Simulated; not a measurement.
# Ca4SSb2, a composed functional: a self-consistent calculation at fixed positions

Program: an electronic-structure code (development build), plane waves with its own PAW datasets. The cell is a known structure type with other elements put in, then strained and with its atoms displaced. It was generated, and needn't be a real material.

## Input

Lengths are in Å, energies in eV and positions fractional. Keys for the starting density, mixing and convergence are left out.

```yaml
crystal:
  lattice:
    - [0.159025, 4.8712, 0.166796]
    - [4.814309, 0.159025, -0.010062]
    - [2.504246, 2.22371, -8.070431]
  atoms:
    - { symbol: Ca, position: [0.509997, 0.997935, 0.98719] }
    - { symbol: Ca, position: [0.009445, 0.505073, 0.007408] }
    - { symbol: Ca, position: [0.318706, 0.344645, 0.347095] }
    - { symbol: Ca, position: [0.630847, 0.672507, 0.66756] }
    - { symbol: S, position: [0.517506, 0.475926, 0.008195] }
    - { symbol: Sb, position: [0.126956, 0.101427, 0.726731] }
    - { symbol: Sb, position: [0.871656, 0.823981, 0.295378] }
kpoints:
  mp_grid: { grid: [4, 4, 3], shift: [0.0, 0.5, 0.5] }
magnetization:
  spin_polarized: false
scf:
  occupations: { method: cold, width: 0.0468 }
  lower_state_search: "off"
hamiltonian:
  pseudopotentials: { kind: paw }
  xc: { exchange: { b88: 0.6, slater: 0.4 }, correlation: pbesol }
total_charge: 1
basis:
  ecutwfc: 420
```

## Result

- Free energy: -20938.3449 eV per cell, -2991.1921 eV per atom (its zero depends on the PAW datasets)
- Energy extrapolated to zero smearing: -20938.3453 eV per cell
- Valence electrons: 75
- k-points at the start of the run: 24
- Spin: not polarised

Electrons near each atom are the smooth valence density's integral over a sphere (radii in Å: Ca 1.40, S 1.32, Sb 1.40). The spheres may overlap, only waves up to 11 Å⁻¹ are summed, and the values aren't ionic charges.

| Atom | Electrons |
|---|---|
| Ca 1 | 8.73 |
| Ca 2 | 8.70 |
| Ca 3 | 8.36 |
| Ca 4 | 8.37 |
| S 5 | 5.66 |
| Sb 6 | 13.13 |
| Sb 7 | 13.09 |

Long-wave Fourier components of the smooth valence density, as its integral over the cell times exp(-iG·r), in electrons:

| h k l | d, Å | Re | Im |
|---|---|---|---|
| 0 0 1 | 8.134 | 7.89 | 0.89 |
| 1 0 0 | 4.744 | 4.00 | -0.74 |
| 0 1 1 | 4.619 | 3.22 | 3.91 |
| 0 1 0 | 4.600 | 2.86 | 3.63 |
| 1 0 1 | 4.565 | 2.72 | -1.73 |
| 0 0 2 | 4.067 | -7.98 | 3.40 |
| 1 0 -1 | 3.750 | -8.68 | 2.42 |
| 0 1 2 | 3.611 | -9.45 | -1.87 |
| 0 1 -1 | 3.583 | -7.94 | -6.75 |
| 1 1 1 | 3.534 | 23.1 | 4.76 |
| 1 0 2 | 3.497 | -9.51 | 2.50 |
| 1 -1 0 | 3.308 | 21.2 | -2.04 |
| 1 1 0 | 3.296 | -15.9 | -0.01 |
| 1 1 2 | 3.189 | -22.1 | -0.42 |

This state isn't known to be the ground state.
